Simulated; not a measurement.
# H2Sn2Ga2Ca2IrMn3N, r2SCAN: a self-consistent calculation at fixed positions

Program: an electronic-structure code (development build), plane waves with its own PAW datasets. The cell is a stack of two films. It was generated, and needn't be a real material.

## Input

Lengths are in Å, energies in eV and positions fractional. Keys for the starting density, mixing and convergence are left out.

```yaml
crystal:
  lattice:
    - [4.485094, -0.037027, -0.039577]
    - [0.034597, -4.101663, 0.044299]
    - [-0.118991, -0.14254, 13.594784]
  atoms:
    - { symbol: H, position: [0.766131, 0.399132, 0.167645] }
    - { symbol: H, position: [0.770004, 0.901476, 0.503069] }
    - { symbol: Sn, position: [0.252987, 0.908415, 0.055093] }
    - { symbol: Sn, position: [0.259116, 0.416225, 0.391813] }
    - { symbol: Ga, position: [0.425266, 0.395963, 0.168575] }
    - { symbol: Ga, position: [0.427692, 0.904186, 0.5065] }
    - { symbol: Ca, position: [0.795354, 0.900041, 0.282205] }
    - { symbol: Ca, position: [0.800901, 0.410481, 0.615754] }
    - { symbol: Ir, position: [0.834682, 0.596611, 0.780409] }
    - { symbol: Mn, position: [0.335331, 0.100993, 0.779317] }
    - { symbol: Mn, position: [0.335094, 0.603975, 0.897274] }
    - { symbol: Mn, position: [0.831468, 0.100614, 0.901396] }
    - { symbol: "N", position: [0.338217, 0.09668, 0.900002] }
kpoints:
  mp_grid: { grid: [4, 5, 2], shift: [0.0, 0.5, 0.0] }
magnetization:
  spin_polarized: false
scf:
  occupations: { method: fermi_dirac, width: 0.0207 }
  lower_state_search: "off"
hamiltonian:
  pseudopotentials: { kind: paw }
  xc: r2scan
basis:
  ecutwfc: 500
```

## Result

- Free energy: -47372.1081 eV per cell, -3644.0083 eV per atom (its zero depends on the PAW datasets)
- Energy extrapolated to zero smearing: -47372.1007 eV per cell
- Valence electrons: 143
- k-points at the start of the run: 22
- Spin: not polarised

Electrons near each atom are the smooth valence density's integral over a sphere (radii in Å: H 0.66, Sn 1.40, Ga 1.40, Ca 1.40, Ir 1.40, Mn 1.40, N 1.02). The spheres may overlap, only waves up to 11 Å⁻¹ are summed, and the values aren't ionic charges.

| Atom | Electrons |
|---|---|
| H 1 | 0.70 |
| H 2 | 0.70 |
| Sn 3 | 12.34 |
| Sn 4 | 12.32 |
| Ga 5 | 12.24 |
| Ga 6 | 12.22 |
| Ca 7 | 8.36 |
| Ca 8 | 8.68 |
| Ir 9 | 15.91 |
| Mn 10 | 15.08 |
| Mn 11 | 14.69 |
| Mn 12 | 14.29 |
| N 13 | 5.15 |

Long-wave Fourier components of the smooth valence density, as its integral over the cell times exp(-iG·r), in electrons:

| h k l | d, Å | Re | Im |
|---|---|---|---|
| 0 0 1 | 13.591 | 19.6 | 23.4 |
| 0 0 2 | 6.795 | -5.96 | 28.5 |
| 0 0 3 | 4.530 | -27.8 | 0.58 |
| 1 0 0 | 4.484 | -17.7 | -18.0 |
| 1 0 -1 | 4.281 | 11.1 | -15.1 |
| 1 0 1 | 4.236 | -8.30 | -1.95 |
| 0 1 0 | 4.101 | 2.28 | -1.66 |
| 0 1 1 | 3.949 | 6.65 | 2.33 |
| 0 1 -1 | 3.903 | 7.04 | -3.26 |
| 1 0 -2 | 3.774 | -12.9 | -21.5 |
| 1 0 2 | 3.712 | -0.10 | -12.2 |
| 0 1 2 | 3.545 | 13.6 | 11.5 |
| 0 1 -2 | 3.478 | 14.1 | 4.09 |
| 0 0 4 | 3.398 | -7.69 | -3.77 |

This state isn't known to be the ground state.
